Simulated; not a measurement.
# S2Nd2, PBE: a self-consistent calculation at fixed positions

Program: an electronic-structure code (development build), plane waves with its own PAW datasets. The cell is a known structure type with other elements put in, at an estimated volume, with no exact symmetry. It was generated, and needn't be a real material.

## Input

Lengths are in Å, energies in eV and positions fractional. Keys for the starting density, mixing and convergence are left out.

```yaml
crystal:
  lattice:
    - [-0.003156, 2.812631, 2.796419]
    - [5.587278, -0.007254, 5.59378]
    - [2.797284, 2.816746, -0.007272]
  atoms:
    - { symbol: S, position: [0.526913, 0.257971, 0.483876] }
    - { symbol: Nd, position: [0.996535, 0.4893965, 0.005168], spin: 1.85, spin_axis: [0.95325, 0.17371, -0.24726] }
    - { symbol: S, position: [0.526913, 0.757971, 0.483876] }
    - { symbol: Nd, position: [0.996535, 0.9893965, 0.005168], spin: 1.85, spin_axis: [-0.44952, -0.84083, -0.30157] }
kpoints:
  mp_grid: { grid: [6, 3, 6], shift: [0.0, 0.5, 0.5] }
magnetization:
  noncollinear: true
  spin_orbit: false
scf:
  occupations: { method: fermi_dirac, width: 0.1432 }
hamiltonian:
  pseudopotentials: { kind: paw }
  xc: pbe
basis:
  ecutwfc: 420
```

## Result

The moments were held by a constraint that the input above leaves out: spin_locking {"lock_directions": true}.

- Free energy: -16474.4408 eV per cell, -4118.6102 eV per atom (its zero depends on the PAW datasets)
- Energy extrapolated to zero smearing: -16474.1180 eV per cell
- Valence electrons: 40
- k-points at the start of the run: 54
- Spin: spinor wavefunctions
- Total spin moment of the cell: about (1.8, -2.4, -1.9) μB

Electrons near each atom are the smooth valence density's integral over a sphere (radii in Å: S 1.32, Nd 1.40). The spheres may overlap, only waves up to 11 Å⁻¹ are summed, and the values aren't ionic charges. The spin moments are the program's own, under a smooth weight round each atom that overlaps its neighbours', so an atom can show some of a neighbour's spin and they needn't add up to the total.

| Atom | Electrons | Spin moment (x, y, z), μB |
|---|---|---|
| S 1 | 5.55 | 0.01, 0.00, 0.00 |
| Nd 2 | 11.70 | 2.93, 0.53, -0.76 |
| S 3 | 5.55 | -0.01, -0.01, 0.00 |
| Nd 4 | 11.70 | -1.38, -2.58, -0.93 |

Long-wave Fourier components of the smooth valence density, as its integral over the cell times exp(-iG·r), in electrons:

| h k l | d, Å | Re | Im |
|---|---|---|---|
| 0 0 1 | 3.244 | 8.47 | -1.10 |
| 0 2 0 | 3.239 | 8.34 | 2.56 |
| 1 0 0 | 3.238 | 8.52 | 1.36 |
| 1 2 1 | 3.233 | 8.40 | 2.80 |
| 1 0 1 | 2.817 | 17.0 | -0.46 |
| 1 2 0 | 2.800 | 16.5 | 0.59 |
| 0 2 1 | 2.797 | 16.7 | 1.21 |
| 0 2 -1 | 1.988 | 7.73 | 0.71 |
| 1 2 2 | 1.985 | 7.82 | 0.46 |
| 1 -2 0 | 1.984 | 7.78 | -0.80 |
| 2 2 1 | 1.983 | 7.65 | 0.36 |
| 1 0 -1 | 1.981 | 7.69 | -0.09 |
| 1 4 1 | 1.976 | 7.45 | 1.14 |
| 1 0 2 | 1.698 | 3.42 | -0.20 |

An open f shell has many self-consistent states, and a run often ends in a higher one.
